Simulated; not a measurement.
# BP, r2SCAN: a self-consistent calculation at fixed positions

Program: an electronic-structure code (development build), plane waves with its own PAW datasets. The cell is a known structure type with other elements put in, at an estimated volume. It was generated, and needn't be a real material.

## Input

Lengths are in Å, energies in eV and positions fractional. Keys for the starting density, mixing and convergence are left out.

```yaml
crystal:
  lattice:
    - [0.0, 2.391244, 2.391244]
    - [2.391244, 0.0, 2.391244]
    - [2.391244, 2.391244, 0.0]
  atoms:
    - { symbol: B, position: [0.0, 0.0, 0.0] }
    - { symbol: P, position: [0.25, 0.25, 0.25] }
kpoints:
  mp_grid: { grid: [6, 6, 6], shift: [0.0, 0.0, 0.0] }
magnetization:
  spin_polarized: false
scf:
  occupations: { method: fermi_dirac }
  lower_state_search: "off"
hamiltonian:
  pseudopotentials: { kind: paw }
  xc: r2scan
basis:
  ecutwfc: 500
```

## Result

- Free energy: -916.3908 eV per cell, -458.1954 eV per atom (its zero depends on the PAW datasets)
- Energy extrapolated to zero smearing: -916.3908 eV per cell
- Valence electrons: 8
- k-points at the start of the run: 16
- Spin: not polarised

Electrons near each atom are the smooth valence density's integral over a sphere (radii in Å: B 1.15, P 1.39). The spheres may overlap, only waves up to 11 Å⁻¹ are summed, and the values aren't ionic charges.

| Atom | Electrons |
|---|---|
| B 1 | 2.91 |
| P 2 | 4.85 |

Long-wave Fourier components of the smooth valence density, as its integral over the cell times exp(-iG·r), in electrons:

| h k l | d, Å | Re | Im |
|---|---|---|---|
| 0 0 1 | 2.761 | 1.23 | -1.44 |
| 0 1 0 | 2.761 | 1.23 | -1.44 |
| 1 0 0 | 2.761 | 1.23 | -1.44 |
| 1 1 1 | 2.761 | 1.23 | 1.44 |
| 0 1 1 | 2.391 | -0.06 | 0.00 |
| 1 0 1 | 2.391 | -0.06 | 0.00 |
| 1 1 0 | 2.391 | -0.06 | 0.00 |
| 0 1 -1 | 1.691 | 0.10 | 0.00 |
| 1 0 -1 | 1.691 | 0.10 | 0.00 |
| 1 1 2 | 1.691 | 0.10 | 0.00 |
| 1 2 1 | 1.691 | 0.10 | 0.00 |
| 1 -1 0 | 1.691 | 0.10 | 0.00 |
| 2 1 1 | 1.691 | 0.10 | 0.00 |
| 0 1 2 | 1.442 | -0.08 | -0.26 |

This state isn't known to be the ground state.
